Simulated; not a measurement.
# MoRh, r2SCAN: a self-consistent calculation at fixed positions

Program: an electronic-structure code (development build), plane waves with its own PAW datasets. The cell is a known structure type with other elements put in, at an estimated volume. It was generated, and needn't be a real material.

## Input

Lengths are in Å, energies in eV and positions fractional. Keys for the starting density, mixing and convergence are left out.

```yaml
crystal:
  lattice:
    - [3.080107, 0.0, 0.0]
    - [0.0, 3.080107, 0.0]
    - [0.0, 0.0, 3.080107]
  atoms:
    - { symbol: Mo, position: [0.5, 0.5, 0.5] }
    - { symbol: Rh, position: [0.0, 0.0, 0.0] }
kpoints:
  mp_grid: { grid: [6, 6, 6], shift: [0.0, 0.0, 0.0] }
magnetization:
  spin_polarized: false
scf:
  occupations: { method: gaussian, width: 0.0272 }
  lower_state_search: "off"
hamiltonian:
  pseudopotentials: { kind: paw }
  xc: r2scan
basis:
  ecutwfc: 500
```

## Result

- Free energy: -11382.1509 eV per cell, -5691.0755 eV per atom (its zero depends on the PAW datasets)
- Energy extrapolated to zero smearing: -11382.1503 eV per cell
- Valence electrons: 31
- k-points at the start of the run: 20
- Spin: not polarised

Electrons near each atom are the smooth valence density's integral over a sphere (radii in Å: Mo 1.40, Rh 1.40). The spheres may overlap, only waves up to 11 Å⁻¹ are summed, and the values aren't ionic charges.

| Atom | Electrons |
|---|---|
| Mo 1 | 12.74 |
| Rh 2 | 16.61 |

Long-wave Fourier components of the smooth valence density, as the integral over the cell of the density times exp(-iG·r), in electrons:

| h k l | d, Å | Re | Im |
|---|---|---|---|
| 0 0 1 | 3.080 | 3.07 | 0.00 |
| 0 1 0 | 3.080 | 3.07 | 0.00 |
| 1 0 0 | 3.080 | 3.07 | 0.00 |
| 0 1 1 | 2.178 | 12.5 | 0.00 |
| 0 1 -1 | 2.178 | 12.5 | 0.00 |
| 1 0 1 | 2.178 | 12.5 | 0.00 |
| 1 0 -1 | 2.178 | 12.5 | 0.00 |
| 1 1 0 | 2.178 | 12.5 | 0.00 |
| 1 -1 0 | 2.178 | 12.5 | 0.00 |
| 1 1 1 | 1.778 | 1.96 | 0.00 |
| 1 1 -1 | 1.778 | 1.96 | 0.00 |
| 1 -1 1 | 1.778 | 1.96 | 0.00 |
| 1 -1 -1 | 1.778 | 1.96 | 0.00 |
| 0 0 2 | 1.540 | 6.39 | 0.00 |

This state isn't known to be the ground state.
